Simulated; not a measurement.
# ZnGeLi2, r2SCAN: a self-consistent calculation at fixed positions

Program: an electronic-structure code (development build), plane waves with its own PAW datasets. The cell matches entry 1528672 of the Crystallography Open Database, at 1.022 times its volume per atom.

## Input

Lengths are in Å, energies in eV and positions fractional. Keys for the starting density, mixing and convergence are left out.

```yaml
crystal:
  lattice:
    - [0.0, 3.079424, 3.079424]
    - [3.079424, 0.0, 3.079424]
    - [3.079424, 3.079424, 0.0]
  atoms:
    - { symbol: Zn, position: [0.75, 0.75, 0.75] }
    - { symbol: Ge, position: [0.5, 0.5, 0.5] }
    - { symbol: Li, position: [0.0, 0.0, 0.0] }
    - { symbol: Li, position: [0.25, 0.25, 0.25] }
kpoints:
  mp_grid: { grid: [5, 5, 5], shift: [0.0, 0.0, 0.0] }
magnetization:
  spin_polarized: false
scf:
  occupations: { method: gaussian, width: 0.0606 }
  lower_state_search: "off"
hamiltonian:
  pseudopotentials: { kind: paw }
  xc: r2scan
basis:
  ecutwfc: 500
```

## Result

- Free energy: -8040.2038 eV per cell, -2010.0510 eV per atom (its zero depends on the PAW datasets)
- Energy extrapolated to zero smearing: -8040.2038 eV per cell
- Valence electrons: 32
- k-points at the start of the run: 10
- Spin: not polarised

Electrons near each atom are the smooth valence density's integral over a sphere (radii in Å: Zn 1.40, Ge 1.40, Li 1.40). The spheres may overlap, only waves up to 11 Å⁻¹ are summed, and the values aren't ionic charges.

| Atom | Electrons |
|---|---|
| Zn 1 | 11.30 |
| Ge 2 | 13.06 |
| Li 3 | 2.71 |
| Li 4 | 2.78 |

Long-wave Fourier components of the smooth valence density, as the integral over the cell of the density times exp(-iG·r), in electrons:

| h k l | d, Å | Re | Im |
|---|---|---|---|
| 0 0 1 | 3.556 | -8.66 | 7.19 |
| 0 1 0 | 3.556 | -8.66 | 7.19 |
| 1 0 0 | 3.556 | -8.66 | 7.19 |
| 1 1 1 | 3.556 | -8.66 | -7.19 |
| 0 1 1 | 3.079 | 1.28 | 0.00 |
| 1 0 1 | 3.079 | 1.28 | 0.00 |
| 1 1 0 | 3.079 | 1.28 | 0.00 |
| 0 1 -1 | 2.178 | 17.6 | 0.00 |
| 1 0 -1 | 2.178 | 17.6 | 0.00 |
| 1 1 2 | 2.178 | 17.6 | 0.00 |
| 1 -1 0 | 2.178 | 17.6 | 0.00 |
| 1 2 1 | 2.178 | 17.6 | 0.00 |
| 2 1 1 | 2.178 | 17.6 | 0.00 |
| 0 1 2 | 1.857 | -5.35 | -4.52 |

This state isn't known to be the ground state.
